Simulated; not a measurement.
# Te2Sb4, r2SCAN: a self-consistent calculation at fixed positions

Program: an electronic-structure code (development build), plane waves with its own PAW datasets. The cell is a known structure type with other elements put in, then strained and with its atoms displaced. It was generated, and needn't be a real material.

## Input

Lengths are in Å, energies in eV and positions fractional. Keys for the starting density, mixing and convergence are left out.

```yaml
crystal:
  lattice:
    - [6.32116, -0.00313, 0.006559]
    - [-0.003509, 7.077129, -0.000352]
    - [0.003595, -0.000172, 3.460309]
  atoms:
    - { symbol: Te, position: [0.004028, 0.98808, 0.100989] }
    - { symbol: Te, position: [0.450426, 0.501188, 0.508188] }
    - { symbol: Sb, position: [0.158283, 0.402707, 0.018353] }
    - { symbol: Sb, position: [0.785733, 0.633101, 0.000903] }
    - { symbol: Sb, position: [0.678494, 0.179765, 0.544622] }
    - { symbol: Sb, position: [0.26859, 0.819872, 0.479527] }
kpoints:
  mp_grid: { grid: [3, 3, 5], shift: [0.0, 0.0, 0.0] }
magnetization:
  spin_polarized: false
scf:
  occupations: { method: fermi_dirac }
  lower_state_search: "off"
hamiltonian:
  pseudopotentials: { kind: paw }
  xc: r2scan
basis:
  ecutwfc: 500
```

## Result

- Free energy: -39979.5385 eV per cell, -6663.2564 eV per atom (its zero depends on the PAW datasets)
- Energy extrapolated to zero smearing: -39979.4992 eV per cell
- Valence electrons: 92
- k-points at the start of the run: 23
- Spin: not polarised

Electrons near each atom are the smooth valence density's integral over a sphere (radii in Å: Te 1.40, Sb 1.40). The spheres may overlap, only waves up to 11 Å⁻¹ are summed, and the values aren't ionic charges.

| Atom | Electrons |
|---|---|
| Te 1 | 14.35 |
| Te 2 | 14.55 |
| Sb 3 | 13.29 |
| Sb 4 | 13.14 |
| Sb 5 | 13.09 |
| Sb 6 | 13.40 |

Long-wave Fourier components of the smooth valence density, as the integral over the cell of the density times exp(-iG·r), in electrons:

| h k l | d, Å | Re | Im |
|---|---|---|---|
| 0 1 0 | 7.077 | -8.48 | 3.42 |
| 1 0 0 | 6.321 | 3.49 | -3.97 |
| 1 -1 0 | 4.717 | 8.49 | 0.96 |
| 1 1 0 | 4.712 | 20.6 | 5.91 |
| 0 2 0 | 3.539 | 10.8 | 0.82 |
| 0 0 1 | 3.460 | -1.64 | -5.38 |
| 2 0 0 | 3.161 | -9.07 | -4.31 |
| 0 1 -1 | 3.109 | -6.88 | 6.48 |
| 0 1 1 | 3.108 | -0.50 | -2.96 |
| 1 -2 0 | 3.089 | -24.3 | -12.6 |
| 1 2 0 | 3.086 | 34.1 | 0.32 |
| 1 0 1 | 3.038 | 24.1 | -2.56 |
| 1 0 -1 | 3.033 | 32.3 | 12.6 |
| 2 -1 0 | 2.887 | 19.1 | 1.89 |

This state isn't known to be the ground state.
